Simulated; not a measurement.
# Cs2Tm2Cd2Te6, PBE: a self-consistent calculation at fixed positions

Program: an electronic-structure code (development build), plane waves with its own PAW datasets. The cell is a slab in vacuum. It was generated, and needn't be a real material.

## Input

Lengths are in Å, energies in eV and positions fractional. Keys for the starting density, mixing and convergence are left out.

```yaml
crystal:
  lattice:
    - [14.651676, 0.0, 0.0]
    - [0.636894, 4.52158, 0.0]
    - [0.0, 0.0, 13.918006]
  atoms:
    - { symbol: Cs, position: [0.292376, 0.221309, 0.021868] }
    - { symbol: Cs, position: [0.923882, 0.98042, 0.285355] }
    - { symbol: Tm, position: [0.635492, 0.074243, 0.144099] }
    - { symbol: Tm, position: [0.282768, 0.273916, 0.378633] }
    - { symbol: Cd, position: [0.785995, 0.60624, 0.071993] }
    - { symbol: Cd, position: [0.419979, 0.757914, 0.231172] }
    - { symbol: Te, position: [0.733359, 0.535156, 0.265281] }
    - { symbol: Te, position: [0.21859, 0.837292, 0.282607] }
    - { symbol: Te, position: [0.507331, 0.670341, 0.053963] }
    - { symbol: Te, position: [0.994967, 0.483253, 0.049375] }
    - { symbol: Te, position: [0.093682, 0.317477, 0.454227] }
    - { symbol: Te, position: [0.477219, 0.169337, 0.35961] }
kpoints:
  mp_grid: { grid: [2, 4, 1], shift: [0.5, 0.0, 0.0] }
magnetization:
  spin_polarized: false
scf:
  occupations: { method: fermi_dirac }
  lower_state_search: "off"
hamiltonian:
  pseudopotentials: { kind: paw }
  xc: pbe
basis:
  ecutwfc: 420
```

## Result

- Free energy: -95559.2248 eV per cell, -7963.2687 eV per atom (its zero depends on the PAW datasets)
- Energy extrapolated to zero smearing: -95558.7529 eV per cell
- Valence electrons: 200
- k-points at the start of the run: 4
- Spin: not polarised

Electrons near each atom are the smooth valence density's integral over a sphere (radii in Å: Cs 1.40, Tm 1.40, Cd 1.40, Te 1.40). The spheres may overlap, only waves up to 11 Å⁻¹ are summed, and the values aren't ionic charges.

| Atom | Electrons |
|---|---|
| Cs 1 | 6.67 |
| Cs 2 | 6.69 |
| Tm 3 | 20.76 |
| Tm 4 | 20.98 |
| Cd 5 | 18.65 |
| Cd 6 | 18.69 |
| Te 7 | 14.15 |
| Te 8 | 14.21 |
| Te 9 | 14.15 |
| Te 10 | 13.94 |
| Te 11 | 14.00 |
| Te 12 | 14.14 |

Long-wave Fourier components of the smooth valence density, as its integral over the cell times exp(-iG·r), in electrons:

| h k l | d, Å | Re | Im |
|---|---|---|---|
| 1 0 0 | 14.508 | -27.8 | -9.06 |
| 0 0 1 | 13.918 | 23.9 | -128 |
| 1 0 1 | 10.044 | -13.9 | 75.1 |
| 1 0 -1 | 10.044 | -6.55 | 15.4 |
| 2 0 0 | 7.254 | -9.55 | 2.25 |
| 0 0 2 | 6.959 | -5.40 | -4.08 |
| 2 0 1 | 6.433 | 14.1 | 18.9 |
| 2 0 -1 | 6.433 | 3.81 | -11.7 |
| 1 0 2 | 6.275 | 78.9 | 6.02 |
| 1 0 -2 | 6.275 | -27.8 | -7.34 |
| 2 0 2 | 5.022 | 6.43 | -20.3 |
| 2 0 -2 | 5.022 | 33.3 | 0.70 |
| 3 0 0 | 4.836 | 2.95 | -10.6 |
| 0 0 3 | 4.639 | 29.1 | -34.5 |

This state isn't known to be the ground state.
